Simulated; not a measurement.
# Ba2PdO3, r2SCAN +U with spin-orbit coupling: a self-consistent calculation at fixed positions

Program: an electronic-structure code (development build), plane waves with its own PAW datasets. The cell is strained, with displaced atoms. It was generated, and needn't be a real material.

## Input

Lengths are in Å, energies in eV and positions fractional. Keys for the starting density, mixing and convergence are left out.

```yaml
crystal:
  lattice:
    - [0.006885, -0.023604, 3.920582]
    - [0.046032, -4.080033, 0.025104]
    - [6.842616, 1.976594, -1.960876]
  atoms:
    - { symbol: Ba, position: [0.363585, 0.327339, 0.710694] }
    - { symbol: Ba, position: [0.677424, 0.683596, 0.283371] }
    - { symbol: Pd, position: [0.972781, 0.996987, 0.99917], spin: 1, spin_axis: [0.92626, 0.26756, -0.26544] }
    - { symbol: O, position: [0.046774, 0.504586, 0.983341] }
    - { symbol: O, position: [0.178937, 0.160858, 0.302836] }
    - { symbol: O, position: [0.79763, 0.794171, 0.699542] }
kpoints:
  mp_grid: { grid: [5, 5, 3], shift: [0.0, 0.0, 0.0] }
magnetization:
  noncollinear: true
  spin_orbit: true
scf:
  occupations: { method: fermi_dirac, width: 0.031 }
hamiltonian:
  pseudopotentials: { kind: paw_fr }
  xc: r2scan
  hubbard:
    projectors: all-electron-ortho-atomic
    sites: [{ species: Pd, l: d, u: 4.67, j: 0.74 }]
basis:
  ecutwfc: 500
```

## Result

- Free energy: -20589.7173 eV per cell, -3431.6196 eV per atom (its zero depends on the PAW datasets)
- Energy extrapolated to zero smearing: -20589.7173 eV per cell
- Valence electrons: 56
- k-points at the start of the run: 75
- Spin: spinor wavefunctions, with every site's spin moment under 0.01 μB

Electrons near each atom are the smooth valence density's integral over a sphere (radii in Å: Ba 1.40, Pd 1.40, O 0.95). The spheres may overlap, only waves up to 11 Å⁻¹ are summed, and the values aren't ionic charges.

| Atom | Electrons |
|---|---|
| Ba 1 | 7.41 |
| Ba 2 | 7.38 |
| Pd 3 | 17.49 |
| O 4 | 5.67 |
| O 5 | 5.61 |
| O 6 | 5.61 |

Eigenvalues of the Hubbard occupation matrices (spin and orbital together):

- Pd 3 4d: 0.52 0.53 0.95 0.95 0.99 0.99 0.99 0.99 0.99 0.99

Long-wave Fourier components of the smooth valence density, as its integral over the cell times exp(-iG·r), in electrons:

| h k l | d, Å | Re | Im |
|---|---|---|---|
| 0 0 1 | 6.868 | 14.9 | 0.67 |
| 0 1 0 | 3.934 | 8.29 | 1.13 |
| 0 1 -1 | 3.887 | 8.27 | 2.44 |
| 1 0 0 | 3.773 | 16.5 | 1.76 |
| 1 0 -1 | 3.767 | 19.2 | 1.89 |
| 0 0 2 | 3.434 | 1.82 | 0.94 |
| 0 1 1 | 3.080 | 5.15 | -1.42 |
| 0 1 -2 | 3.013 | 4.75 | -0.45 |
| 1 0 1 | 2.983 | 13.0 | -0.13 |
| 1 0 -2 | 2.973 | 13.2 | -1.96 |
| 1 1 -1 | 2.844 | 20.4 | 4.57 |
| 1 -1 0 | 2.810 | 21.3 | 1.70 |
| 1 1 0 | 2.644 | -2.13 | 2.50 |
| 1 -1 -1 | 2.612 | 2.22 | 3.38 |

This state isn't known to be the ground state.
